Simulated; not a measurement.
# Pu6Co2, PBE: a self-consistent calculation at fixed positions

Program: an electronic-structure code (development build), plane waves with its own PAW datasets. The cell matches entry 2310303 of the Crystallography Open Database, at 1.016 times its volume per atom.

## Input

Lengths are in Å, energies in eV and positions fractional. Keys for the starting density, mixing and convergence are left out.

```yaml
crystal:
  lattice:
    - [1.74642735, 5.51619757, 0.0]
    - [1.74642735, -5.51619757, 0.0]
    - [0.0, 0.0, -9.26737275]
  atoms:
    - { symbol: Pu, position: [0.0778, 0.9222, 0.75] }
    - { symbol: Pu, position: [0.9222, 0.0778, 0.25] }
    - { symbol: Pu, position: [0.3678, 0.6322, 0.9467] }
    - { symbol: Pu, position: [0.6322, 0.3678, 0.4467] }
    - { symbol: Pu, position: [0.6322, 0.3678, 0.0533] }
    - { symbol: Pu, position: [0.3678, 0.6322, 0.5533] }
    - { symbol: Co, position: [0.778, 0.222, 0.75] }
    - { symbol: Co, position: [0.222, 0.778, 0.25] }
kpoints:
  mp_grid: { grid: [5, 5, 2], shift: [0.0, 0.0, 0.5] }
magnetization:
  spin_polarized: true
scf:
  occupations: { method: fermi_dirac, width: 0.1023 }
hamiltonian:
  pseudopotentials: { kind: paw }
  xc: pbe
basis:
  ecutwfc: 420
```

## Result

- Free energy: -100683.3064 eV per cell, -12585.4133 eV per atom (its zero depends on the PAW datasets)
- Energy extrapolated to zero smearing: -100682.7436 eV per cell
- Valence electrons: 130
- k-points at the start of the run: 25 (the crystal's symmetry wasn't imposed)
- Spin: collinear
- Total spin moment of the cell: about 0.0 μB

Electrons near each atom are the smooth valence density's integral over a sphere (radii in Å: Pu 1.40, Co 1.39). The spheres may overlap, only waves up to 11 Å⁻¹ are summed, and the values aren't ionic charges. The spin moments are the program's own, from other spheres that don't overlap.

| Atom | Electrons | Spin moment, μB |
|---|---|---|
| Pu 1 | 13.39 | -4.79 |
| Pu 2 | 13.39 | 4.79 |
| Pu 3 | 13.49 | -4.59 |
| Pu 4 | 13.49 | 4.59 |
| Pu 5 | 13.49 | 4.59 |
| Pu 6 | 13.49 | -4.59 |
| Co 7 | 16.85 | 0.85 |
| Co 8 | 16.85 | -0.85 |

Long-wave Fourier components of the smooth valence density, as the integral over the cell of the density times exp(-iG·r), in electrons:

| h k l | d, Å | Re | Im |
|---|---|---|---|
| 1 -1 0 | 5.516 | -19.6 | 0.00 |
| 1 -1 1 | 4.740 | -6.28 | 0.00 |
| 1 -1 -1 | 4.740 | 6.28 | 0.00 |
| 0 0 2 | 4.634 | -16.8 | 0.00 |
| 1 -1 2 | 3.548 | 13.0 | 0.00 |
| 1 -1 -2 | 3.548 | 13.0 | 0.00 |
| 0 1 0 | 3.330 | -3.24 | 0.00 |
| 1 0 0 | 3.330 | -3.24 | 0.00 |
| 0 1 1 | 3.134 | 10.4 | 0.00 |
| 0 1 -1 | 3.134 | -10.4 | 0.00 |
| 1 0 1 | 3.134 | -10.4 | 0.00 |
| 1 0 -1 | 3.134 | 10.4 | 0.00 |
| 2 -2 0 | 2.758 | -12.5 | 0.00 |
| 0 1 2 | 2.704 | -29.0 | 0.00 |

This state isn't known to be the ground state. An open f shell has many self-consistent states, and a run often ends in a higher one.
